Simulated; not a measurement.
# Tl6Pd6Gd6, BLYP: a self-consistent calculation at fixed positions

Program: an electronic-structure code (development build), plane waves with its own PAW datasets. The cell is a slab in vacuum. It was generated, and needn't be a real material.

## Input

Lengths are in Å, energies in eV and positions fractional. Keys for the starting density, mixing and convergence are left out.

```yaml
crystal:
  lattice:
    - [7.620264, 0.0, 0.0]
    - [3.833868, -6.739123, 0.0]
    - [0.0, 0.0, 15.925337]
  atoms:
    - { symbol: Tl, position: [0.763787, 0.21542, 0.178034] }
    - { symbol: Tl, position: [0.764884, 0.184357, 0.416126] }
    - { symbol: Tl, position: [0.006714, 0.727109, 0.179652] }
    - { symbol: Tl, position: [0.003318, 0.699258, 0.418052] }
    - { symbol: Tl, position: [0.244231, 0.971189, 0.178423] }
    - { symbol: Tl, position: [0.243282, 0.936994, 0.417963] }
    - { symbol: Pd, position: [0.997599, 0.995907, 0.062672] }
    - { symbol: Pd, position: [0.000477, 0.963818, 0.296627] }
    - { symbol: Pd, position: [0.339062, 0.300843, 0.174653] }
    - { symbol: Pd, position: [0.339439, 0.267221, 0.418343] }
    - { symbol: Pd, position: [0.676235, 0.638478, 0.177308] }
    - { symbol: Pd, position: [0.675443, 0.598461, 0.418024] }
    - { symbol: Gd, position: [0.415007, 0.579527, 0.056952] }
    - { symbol: Gd, position: [0.417424, 0.541299, 0.295425] }
    - { symbol: Gd, position: [0.99751, 0.413593, 0.060087] }
    - { symbol: Gd, position: [0.002258, 0.368683, 0.297045] }
    - { symbol: Gd, position: [0.582054, 0.997062, 0.061016] }
    - { symbol: Gd, position: [0.580886, 0.966037, 0.299801] }
kpoints:
  mp_grid: { grid: [3, 3, 1], shift: [0.0, 0.0, 0.0] }
magnetization:
  spin_polarized: false
scf:
  occupations: { method: fermi_dirac }
  lower_state_search: "off"
hamiltonian:
  pseudopotentials: { kind: paw }
  xc: blyp
basis:
  ecutwfc: 420
```

## Result

- Free energy: -166843.1077 eV per cell, -9269.0615 eV per atom (its zero depends on the PAW datasets)
- Energy extrapolated to zero smearing: -166842.0535 eV per cell
- Valence electrons: 294
- k-points at the start of the run: 5
- Spin: not polarised

Electrons near each atom are the smooth valence density's integral over a sphere (radii in Å: Tl 1.40, Pd 1.40, Gd 1.40). The spheres may overlap, only waves up to 11 Å⁻¹ are summed, and the values aren't ionic charges.

| Atom | Electrons |
|---|---|
| Tl 1 | 11.58 |
| Tl 2 | 11.39 |
| Tl 3 | 11.54 |
| Tl 4 | 11.34 |
| Tl 5 | 11.57 |
| Tl 6 | 11.37 |
| Pd 7 | 17.39 |
| Pd 8 | 17.65 |
| Pd 9 | 17.40 |
| Pd 10 | 17.19 |
| Pd 11 | 17.38 |
| Pd 12 | 17.19 |
| Gd 13 | 15.83 |
| Gd 14 | 15.89 |
| Gd 15 | 15.86 |
| Gd 16 | 15.90 |
| Gd 17 | 15.86 |
| Gd 18 | 15.89 |

Long-wave Fourier components of the smooth valence density, as the integral over the cell of the density times exp(-iG·r), in electrons:

| h k l | d, Å | Re | Im |
|---|---|---|---|
| 0 0 1 | 15.925 | 13.2 | -196 |
| 0 0 2 | 7.963 | -13.8 | -4.06 |
| 0 1 0 | 6.739 | 2.78 | -3.35 |
| 1 1 0 | 6.644 | 2.63 | -1.51 |
| 1 0 0 | 6.623 | 2.88 | 0.58 |
| 0 1 1 | 6.206 | 1.80 | -0.73 |
| 0 1 -1 | 6.206 | 6.33 | 3.46 |
| 1 1 1 | 6.131 | 3.68 | 0.22 |
| 1 1 -1 | 6.131 | 5.13 | 2.88 |
| 1 0 1 | 6.116 | 5.11 | -2.33 |
| 1 0 -1 | 6.116 | 4.08 | 1.68 |
| 0 0 3 | 5.308 | 8.75 | -66.5 |
| 0 1 2 | 5.144 | -0.25 | -0.83 |
| 0 1 -2 | 5.144 | -1.97 | 0.07 |

This state isn't known to be the ground state. Spin polarisation was switched off, and a magnetic state may lie much lower.
